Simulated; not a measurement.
# B3LiCa4N6, RPBE: a self-consistent calculation at fixed positions

Program: an electronic-structure code (development build), plane waves with its own PAW datasets. The cell is strained, with displaced atoms. It was generated, and needn't be a real material.

## Input

Lengths are in Å, energies in eV and positions fractional. Keys for the starting density, mixing and convergence are left out.

```yaml
crystal:
  lattice:
    - [-3.585354, 3.757367, 3.793635]
    - [3.392393, -3.611118, 3.454426]
    - [3.509905, 3.535669, -3.647387]
  atoms:
    - { symbol: B, position: [0.981901, 0.501401, 0.498021] }
    - { symbol: B, position: [0.500472, 0.004861, 0.495363] }
    - { symbol: B, position: [0.500002, 0.487952, 0.996898] }
    - { symbol: Li, position: [0.000986, 0.989365, 0.004476] }
    - { symbol: Ca, position: [0.492176, 0.497434, 0.490434] }
    - { symbol: Ca, position: [0.49431, 0.989391, 0.001295] }
    - { symbol: Ca, position: [0.997417, 6.8e-05, 0.501609] }
    - { symbol: Ca, position: [0.002992, 0.501334, 0.006164] }
    - { symbol: "N", position: [0.010488, 0.316842, 0.313209] }
    - { symbol: "N", position: [0.307507, 0.996882, 0.304221] }
    - { symbol: "N", position: [0.002579, 0.693077, 0.692342] }
    - { symbol: "N", position: [0.675768, 0.993608, 0.682376] }
    - { symbol: "N", position: [0.311623, 0.314372, 0.999818] }
    - { symbol: "N", position: [0.688696, 0.685685, 0.004339] }
kpoints:
  mp_grid: { grid: [4, 4, 4], shift: [0.0, 0.0, 0.0] }
magnetization:
  spin_polarized: false
scf:
  occupations: { method: fermi_dirac }
  lower_state_search: "off"
hamiltonian:
  pseudopotentials: { kind: paw }
  xc: rpbe
basis:
  ecutwfc: 420
```

## Result

- Free energy: -10289.5230 eV per cell, -734.9659 eV per atom (its zero depends on the PAW datasets)
- Energy extrapolated to zero smearing: -10289.5230 eV per cell
- Valence electrons: 82
- k-points at the start of the run: 36
- Spin: not polarised

Electrons near each atom are the smooth valence density's integral over a sphere (radii in Å: B 1.15, Li 1.40, Ca 1.40, N 1.02). The spheres may overlap, only waves up to 11 Å⁻¹ are summed, and the values aren't ionic charges.

| Atom | Electrons |
|---|---|
| B 1 | 4.62 |
| B 2 | 4.26 |
| B 3 | 4.39 |
| Li 4 | 3.15 |
| Ca 5 | 8.52 |
| Ca 6 | 8.47 |
| Ca 7 | 8.49 |
| Ca 8 | 8.52 |
| N 9 | 5.04 |
| N 10 | 5.09 |
| N 11 | 5.22 |
| N 12 | 5.08 |
| N 13 | 5.13 |
| N 14 | 5.07 |

Long-wave Fourier components of the smooth valence density, as its integral over the cell times exp(-iG·r), in electrons:

| h k l | d, Å | Re | Im |
|---|---|---|---|
| 1 0 0 | 5.239 | 2.35 | -1.01 |
| 1 0 -1 | 5.131 | 2.75 | -0.52 |
| 1 -1 0 | 5.058 | 2.62 | 0.00 |
| 0 1 -1 | 5.037 | 2.38 | -0.02 |
| 0 0 1 | 4.960 | 2.65 | -1.08 |
| 0 1 0 | 4.862 | 2.33 | 0.78 |
| 1 -1 1 | 3.644 | -8.46 | -0.78 |
| 1 1 -1 | 3.618 | -8.37 | -0.86 |
| 1 -1 -1 | 3.447 | -8.63 | -0.22 |
| 2 0 -1 | 3.040 | -10.0 | -0.33 |
| 2 -1 0 | 3.032 | -9.36 | -0.68 |
| 2 -1 -1 | 2.953 | -10.4 | 0.23 |
| 1 1 -2 | 2.940 | -8.90 | -0.81 |
| 1 0 1 | 2.933 | -9.63 | -0.33 |

This state isn't known to be the ground state.
